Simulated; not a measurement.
# NTm, PBE: a self-consistent calculation at fixed positions

Program: an electronic-structure code (development build), plane waves with its own PAW datasets. The cell is a known structure type with other elements put in, at an estimated volume. It was generated, and needn't be a real material.

## Input

Lengths are in Å, energies in eV and positions fractional. Keys for the starting density, mixing and convergence are left out.

```yaml
crystal:
  lattice:
    - [0.0, 2.477479, 2.477479]
    - [2.477479, 0.0, 2.477479]
    - [2.477479, 2.477479, 0.0]
  atoms:
    - { symbol: "N", position: [0.0, 0.0, 0.0] }
    - { symbol: Tm, position: [0.5, 0.5, 0.5] }
kpoints:
  mp_grid: { grid: [6, 6, 6], shift: [0.0, 0.0, 0.0] }
magnetization:
  spin_polarized: false
scf:
  occupations: { method: fermi_dirac, width: 0.0493 }
  lower_state_search: "off"
hamiltonian:
  pseudopotentials: { kind: paw }
  xc: pbe
basis:
  ecutwfc: 420
```

## Result

- Free energy: -13297.6863 eV per cell, -6648.8432 eV per atom (its zero depends on the PAW datasets)
- Energy extrapolated to zero smearing: -13297.6370 eV per cell
- Valence electrons: 28
- k-points at the start of the run: 16
- Spin: not polarised

Electrons near each atom are the smooth valence density's integral over a sphere (radii in Å: N 1.02, Tm 1.40). The spheres may overlap, only waves up to 11 Å⁻¹ are summed, and the values aren't ionic charges.

| Atom | Electrons |
|---|---|
| N 1 | 4.73 |
| Tm 2 | 20.96 |

Long-wave Fourier components of the smooth valence density, as its integral over the cell times exp(-iG·r), in electrons:

| h k l | d, Å | Re | Im |
|---|---|---|---|
| 0 0 1 | 2.861 | -12.0 | 0.00 |
| 0 1 0 | 2.861 | -12.0 | 0.00 |
| 1 0 0 | 2.861 | -12.0 | 0.00 |
| 1 1 1 | 2.861 | -12.0 | 0.00 |
| 0 1 1 | 2.478 | 16.7 | 0.00 |
| 1 0 1 | 2.478 | 16.7 | 0.00 |
| 1 1 0 | 2.478 | 16.7 | 0.00 |
| 0 1 -1 | 1.752 | 11.5 | 0.00 |
| 1 0 -1 | 1.752 | 11.5 | 0.00 |
| 1 1 2 | 1.752 | 11.5 | 0.00 |
| 1 -1 0 | 1.752 | 11.5 | 0.00 |
| 1 2 1 | 1.752 | 11.5 | 0.00 |
| 2 1 1 | 1.752 | 11.5 | 0.00 |
| 0 1 2 | 1.494 | -7.10 | 0.00 |

This state isn't known to be the ground state.
